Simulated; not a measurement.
# SiCaI4Li2, PBE: a self-consistent calculation at fixed positions

Program: an electronic-structure code (development build), plane waves with its own PAW datasets. The cell is a known structure type with other elements put in, at an estimated volume. It was generated, and needn't be a real material.

## Input

Lengths are in Å, energies in eV and positions fractional. Keys for the starting density, mixing and convergence are left out.

```yaml
crystal:
  lattice:
    - [-3.474319, 3.474319, 4.464917]
    - [3.474319, -3.474319, 4.464917]
    - [3.474319, 3.474319, -4.464917]
  atoms:
    - { symbol: Si, position: [0.0, 0.0, 0.0] }
    - { symbol: Ca, position: [0.5, 0.5, 0.0] }
    - { symbol: I, position: [0.331, 0.331, 0.378] }
    - { symbol: I, position: [0.669, 0.047, 0.0] }
    - { symbol: I, position: [0.953, 0.953, 0.622] }
    - { symbol: I, position: [0.047, 0.669, 0.0] }
    - { symbol: Li, position: [0.75, 0.25, 0.5] }
    - { symbol: Li, position: [0.25, 0.75, 0.5] }
kpoints:
  mp_grid: { grid: [4, 4, 4], shift: [0.0, 0.0, 0.0] }
magnetization:
  spin_polarized: false
scf:
  occupations: { method: fermi_dirac }
  lower_state_search: "off"
hamiltonian:
  pseudopotentials: { kind: paw }
  xc: pbe
basis:
  ecutwfc: 420
```

## Result

- Free energy: -32910.6201 eV per cell, -4113.8275 eV per atom (its zero depends on the PAW datasets)
- Energy extrapolated to zero smearing: -32910.5243 eV per cell
- Valence electrons: 88
- k-points at the start of the run: 13
- Spin: not polarised

Electrons near each atom are the smooth valence density's integral over a sphere (radii in Å: Si 1.40, Ca 1.40, I 1.40, Li 1.40). The spheres may overlap, only waves up to 11 Å⁻¹ are summed, and the values aren't ionic charges.

| Atom | Electrons |
|---|---|
| Si 1 | 4.60 |
| Ca 2 | 8.39 |
| I 3 | 15.30 |
| I 4 | 15.30 |
| I 5 | 15.30 |
| I 6 | 15.30 |
| Li 7 | 2.70 |
| Li 8 | 2.70 |

Long-wave Fourier components of the smooth valence density, as its integral over the cell times exp(-iG·r), in electrons:

| h k l | d, Å | Re | Im |
|---|---|---|---|
| 0 1 0 | 5.484 | 8.10 | 0.00 |
| 0 1 -1 | 5.484 | 8.10 | 0.00 |
| 1 0 0 | 5.484 | 8.10 | 0.00 |
| 1 0 -1 | 5.484 | 8.10 | 0.00 |
| 0 0 1 | 4.913 | 13.1 | 0.00 |
| 1 -1 0 | 4.913 | 13.1 | 0.00 |
| 1 1 -1 | 4.465 | -6.07 | 0.00 |
| 1 -1 1 | 3.474 | -20.9 | 0.00 |
| 1 -1 -1 | 3.474 | -20.9 | 0.00 |
| 0 2 -1 | 3.304 | 9.86 | -36.6 |
| 1 1 0 | 3.304 | 9.86 | 36.6 |
| 1 1 -2 | 3.304 | 9.86 | 36.6 |
| 2 0 -1 | 3.304 | 9.86 | -36.6 |
| 0 1 1 | 2.935 | -11.1 | 19.8 |

This state isn't known to be the ground state.
